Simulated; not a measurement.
# Ti2Te2, r2SCAN: a self-consistent calculation at fixed positions

Program: an electronic-structure code (development build), plane waves with its own PAW datasets. The cell is a known structure type with other elements put in, at an estimated volume. It was generated, and needn't be a real material.

## Input

Lengths are in Å, energies in eV and positions fractional. Keys for the starting density, mixing and convergence are left out.

```yaml
crystal:
  lattice:
    - [2.92468688, 2.92468688, 0.0]
    - [-2.92468688, 2.92468688, 0.0]
    - [0.0, 0.0, 5.84937377]
  atoms:
    - { symbol: Ti, position: [0.0, 0.0, 0.0], spin: 1.0 }
    - { symbol: Ti, position: [0.5, 0.5, 0.5], spin: -1.0 }
    - { symbol: Te, position: [0.0, 0.0, 0.5] }
    - { symbol: Te, position: [0.5, 0.5, 0.0] }
kpoints:
  mp_grid: { grid: [4, 4, 3], shift: [0.5, 0.5, 0.5] }
magnetization:
  spin_polarized: true
scf:
  occupations: { method: fermi_dirac }
hamiltonian:
  pseudopotentials: { kind: paw }
  xc: r2scan
basis:
  ecutwfc: 500
```

## Result

- Free energy: -19000.8565 eV per cell, -4750.2141 eV per atom (its zero depends on the PAW datasets)
- Energy extrapolated to zero smearing: -19000.8188 eV per cell
- Valence electrons: 56
- k-points at the start of the run: 24 (the crystal's symmetry wasn't imposed)
- Spin: collinear
- Total spin moment of the cell: about 0.0 μB

Electrons near each atom are the smooth valence density's integral over a sphere (radii in Å: Ti 1.40, Te 1.40). The spheres may overlap, only waves up to 11 Å⁻¹ are summed, and the values aren't ionic charges. The spin moments are the program's own, from other spheres that don't overlap.

| Atom | Electrons | Spin moment, μB |
|---|---|---|
| Ti 1 | 10.64 | 1.52 |
| Ti 2 | 10.64 | -1.52 |
| Te 3 | 14.29 | 0.00 |
| Te 4 | 14.29 | 0.00 |

Long-wave Fourier components of the smooth valence density, as its integral over the cell times exp(-iG·r), in electrons:

| h k l | d, Å | Re | Im |
|---|---|---|---|
| 0 1 1 | 3.377 | -4.89 | 0.00 |
| 0 1 -1 | 3.377 | -4.89 | 0.00 |
| 1 0 1 | 3.377 | -4.89 | 0.00 |
| 1 0 -1 | 3.377 | -4.89 | 0.00 |
| 0 0 2 | 2.925 | 32.6 | 0.00 |
| 1 1 0 | 2.925 | 32.7 | 0.00 |
| 1 -1 0 | 2.925 | 32.6 | 0.00 |
| 1 -1 1 | 2.616 | -0.13 | 0.00 |
| 1 -1 -1 | 2.616 | 0.13 | 0.00 |
| 0 1 2 | 2.388 | 0.05 | 0.00 |
| 0 1 -2 | 2.388 | -0.05 | 0.00 |
| 1 0 2 | 2.388 | -0.05 | 0.00 |
| 1 0 -2 | 2.388 | 0.05 | 0.00 |
| 1 1 2 | 2.068 | 22.7 | 0.00 |

This state isn't known to be the ground state.
